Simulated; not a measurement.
# Mo4In4Eu4, PBE: a self-consistent calculation at fixed positions

Program: an electronic-structure code (development build), plane waves with its own PAW datasets. The cell is a known structure type with other elements put in, then strained and with its atoms displaced. It was generated, and needn't be a real material.

## Input

Lengths are in Å, energies in eV and positions fractional. Keys for the starting density, mixing and convergence are left out.

```yaml
crystal:
  lattice:
    - [7.450664, -0.057205, -0.005922]
    - [-0.034167, 4.377978, 0.036899]
    - [-0.006758, 0.070499, 8.422714]
  atoms:
    - { symbol: Mo, position: [0.120905, 0.238112, 0.069846] }
    - { symbol: Mo, position: [0.348391, 0.735683, 0.551087] }
    - { symbol: Mo, position: [0.651969, 0.250078, 0.44244] }
    - { symbol: Mo, position: [0.847509, 0.749211, 0.948863] }
    - { symbol: In, position: [0.269739, 0.242525, 0.385367] }
    - { symbol: In, position: [0.215165, 0.763928, 0.857489] }
    - { symbol: In, position: [0.762971, 0.278046, 0.131203] }
    - { symbol: In, position: [0.740161, 0.73397, 0.606836] }
    - { symbol: Eu, position: [0.042111, 0.254032, 0.675278] }
    - { symbol: Eu, position: [0.480351, 0.759861, 0.181799] }
    - { symbol: Eu, position: [0.538471, 0.220991, 0.827982] }
    - { symbol: Eu, position: [0.967082, 0.744221, 0.323563] }
kpoints:
  mp_grid: { grid: [3, 4, 2], shift: [0.5, 0.0, 0.5] }
magnetization:
  spin_polarized: false
scf:
  occupations: { method: fermi_dirac }
  lower_state_search: "off"
hamiltonian:
  pseudopotentials: { kind: paw }
  xc: pbe
basis:
  ecutwfc: 420
```

## Result

- Free energy: -77250.7860 eV per cell, -6437.5655 eV per atom (its zero depends on the PAW datasets)
- Energy extrapolated to zero smearing: -77249.1332 eV per cell
- Valence electrons: 176
- k-points at the start of the run: 12
- Spin: not polarised

Electrons near each atom are the smooth valence density's integral over a sphere (radii in Å: Mo 1.40, In 1.40, Eu 1.40). The spheres may overlap, only waves up to 11 Å⁻¹ are summed, and the values aren't ionic charges.

| Atom | Electrons |
|---|---|
| Mo 1 | 12.41 |
| Mo 2 | 12.52 |
| Mo 3 | 12.53 |
| Mo 4 | 12.47 |
| In 5 | 11.85 |
| In 6 | 11.76 |
| In 7 | 11.91 |
| In 8 | 11.82 |
| Eu 9 | 14.83 |
| Eu 10 | 14.78 |
| Eu 11 | 14.76 |
| Eu 12 | 14.83 |

Long-wave Fourier components of the smooth valence density, as its integral over the cell times exp(-iG·r), in electrons:

| h k l | d, Å | Re | Im |
|---|---|---|---|
| 0 0 1 | 8.422 | -3.37 | -2.28 |
| 1 0 0 | 7.450 | 2.87 | 2.88 |
| 1 0 -1 | 5.584 | 2.22 | 2.60 |
| 1 0 1 | 5.576 | 9.56 | 4.37 |
| 0 1 0 | 4.377 | 0.66 | 0.27 |
| 0 0 2 | 4.211 | 1.45 | -0.31 |
| 0 1 1 | 3.911 | 5.45 | 0.89 |
| 0 1 -1 | 3.857 | 0.33 | -2.49 |
| 1 -1 0 | 3.800 | -2.05 | -3.31 |
| 1 1 0 | 3.749 | -2.72 | -2.99 |
| 2 0 0 | 3.725 | -2.09 | -5.50 |
| 1 0 -2 | 3.668 | -8.31 | 5.76 |
| 1 0 2 | 3.664 | 8.05 | 1.14 |
| 1 -1 -1 | 3.483 | -3.39 | 0.72 |

This state isn't known to be the ground state.
